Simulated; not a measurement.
# Cu4Se2, a composed functional: a self-consistent calculation at fixed positions

Program: an electronic-structure code (development build), plane waves with its own PAW datasets. The cell is a known structure type with other elements put in, then strained and with its atoms displaced. It was generated, and needn't be a real material.

## Input

Lengths are in Å, energies in eV and positions fractional. Keys for the starting density, mixing and convergence are left out.

```yaml
crystal:
  lattice:
    - [3.996931, -0.009529, -0.011954]
    - [-0.009448, 4.067966, 0.078667]
    - [-0.018375, 0.121963, 5.907793]
  atoms:
    - { symbol: Cu, position: [0.255999, 0.74477, 0.114535], spin: 1.0 }
    - { symbol: Cu, position: [0.738131, 0.217793, 0.863616], spin: 1.0 }
    - { symbol: Cu, position: [0.303733, 0.242425, 0.439909], spin: 1.0 }
    - { symbol: Cu, position: [0.711297, 0.734764, 0.538377], spin: 1.0 }
    - { symbol: Se, position: [0.263232, 0.262748, 0.884756], spin: 0.0 }
    - { symbol: Se, position: [0.776338, 0.726859, 0.135127], spin: 0.0 }
kpoints:
  mp_grid: { grid: [3, 3, 2], shift: [0, 0, 0] }
magnetization:
  spin_polarized: true
scf:
  occupations: { method: gaussian, width: 0.0749 }
hamiltonian:
  pseudopotentials: { kind: paw }
  xc:
    exchange: pbe
    correlation: pbe
    exx: { coeff: 0.432, omega: 0.153 }
basis:
  ecutwfc: 420
```

## Result

The hybrid ran on the mesh above. Its free energy and density were then corrected to a 5×5×3 mesh, by adding the change that a PBE run showed between the two meshes.

- Free energy: -37433.2109 eV per cell, -6238.8685 eV per atom (its zero depends on the PAW datasets)
- Valence electrons: 108
- k-points at the start of the run: 10
- Spin: collinear, with every site's spin moment under 0.01 μB

Electrons near each atom are the smooth valence density's integral over a sphere (radii in Å: Cu 1.40, Se 1.40). The spheres may overlap, only waves up to 11 Å⁻¹ are summed, and the values aren't ionic charges.

| Atom | Electrons |
|---|---|
| Cu 1 | 19.73 |
| Cu 2 | 19.60 |
| Cu 3 | 18.13 |
| Cu 4 | 18.26 |
| Se 5 | 16.00 |
| Se 6 | 16.03 |

Long-wave Fourier components of the smooth valence density, as its integral over the cell times exp(-iG·r), in electrons:

| h k l | d, Å | Re | Im |
|---|---|---|---|
| 0 0 1 | 5.904 | 11.5 | -1.87 |
| 0 1 0 | 4.065 | -0.94 | 0.17 |
| 1 0 0 | 3.997 | -10.1 | 0.27 |
| 0 1 1 | 3.413 | 29.4 | 2.73 |
| 1 0 -1 | 3.319 | 21.7 | -2.01 |
| 1 0 1 | 3.301 | -6.35 | -5.19 |
| 0 1 -1 | 3.288 | -27.7 | -2.63 |
| 0 0 2 | 2.952 | 23.2 | 3.22 |
| 1 -1 0 | 2.857 | 19.5 | -3.72 |
| 1 1 0 | 2.844 | -20.0 | 5.14 |
| 1 -1 -1 | 2.605 | -25.1 | 5.90 |
| 1 1 1 | 2.586 | 28.4 | 8.13 |
| 1 -1 1 | 2.539 | -35.3 | -0.55 |
| 1 1 -1 | 2.539 | 30.7 | 0.86 |

This state isn't known to be the ground state.
